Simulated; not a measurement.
# Cd4Mg4, PBE: a self-consistent calculation at fixed positions

Program: an electronic-structure code (development build), plane waves with its own PAW datasets. The cell is strained, with displaced atoms. It was generated, and needn't be a real material.

## Input

Lengths are in Å, energies in eV and positions fractional. Keys for the starting density, mixing and convergence are left out.

```yaml
crystal:
  lattice:
    - [5.095393, 3.294171, 0.008008]
    - [-5.095134, 3.293771, -0.003431]
    - [0.00603, 0.003742, 5.384067]
  atoms:
    - { symbol: Cd, position: [0.6262, 0.367244, 0.199607] }
    - { symbol: Cd, position: [0.122949, 0.866496, 0.186525] }
    - { symbol: Cd, position: [0.870888, 0.110947, 0.830539] }
    - { symbol: Cd, position: [0.372193, 0.623829, 0.835965] }
    - { symbol: Mg, position: [0.341266, 0.109387, 0.681235] }
    - { symbol: Mg, position: [0.860258, 0.638922, 0.695952] }
    - { symbol: Mg, position: [0.116029, 0.376414, 0.32156] }
    - { symbol: Mg, position: [0.614848, 0.86271, 0.302601] }
kpoints:
  mp_grid: { grid: [3, 3, 4], shift: [0.5, 0.5, 0.5] }
magnetization:
  spin_polarized: false
scf:
  occupations: { method: fermi_dirac }
  lower_state_search: "off"
hamiltonian:
  pseudopotentials: { kind: paw }
  xc: pbe
basis:
  ecutwfc: 420
```

## Result

- Free energy: -40713.8045 eV per cell, -5089.2256 eV per atom (its zero depends on the PAW datasets)
- Energy extrapolated to zero smearing: -40713.7792 eV per cell
- Valence electrons: 120
- k-points at the start of the run: 18
- Spin: not polarised

Electrons near each atom are the smooth valence density's integral over a sphere (radii in Å: Cd 1.40, Mg 1.40). The spheres may overlap, only waves up to 11 Å⁻¹ are summed, and the values aren't ionic charges.

| Atom | Electrons |
|---|---|
| Cd 1 | 18.73 |
| Cd 2 | 18.75 |
| Cd 3 | 18.74 |
| Cd 4 | 18.74 |
| Mg 5 | 8.82 |
| Mg 6 | 8.83 |
| Mg 7 | 8.82 |
| Mg 8 | 8.83 |

Long-wave Fourier components of the smooth valence density, as its integral over the cell times exp(-iG·r), in electrons:

| h k l | d, Å | Re | Im |
|---|---|---|---|
| 1 0 0 | 5.533 | 0.95 | -0.31 |
| 0 1 0 | 5.532 | 1.48 | 2.77 |
| 0 0 1 | 5.384 | 16.5 | -2.40 |
| 1 -1 0 | 5.095 | 1.30 | 0.19 |
| 1 0 1 | 3.863 | 0.79 | 1.67 |
| 0 1 -1 | 3.858 | 2.16 | -0.03 |
| 0 1 1 | 3.858 | -0.60 | 4.47 |
| 1 0 -1 | 3.854 | -0.71 | -1.09 |
| 1 -1 1 | 3.705 | -27.3 | 9.02 |
| 1 -1 -1 | 3.697 | 25.7 | -0.10 |
| 1 1 0 | 3.294 | 28.1 | -0.15 |
| 2 -1 0 | 3.019 | 0.39 | 0.23 |
| 1 -2 0 | 3.019 | 1.42 | -1.02 |
| 1 1 1 | 2.812 | 32.4 | 1.08 |

This state isn't known to be the ground state.
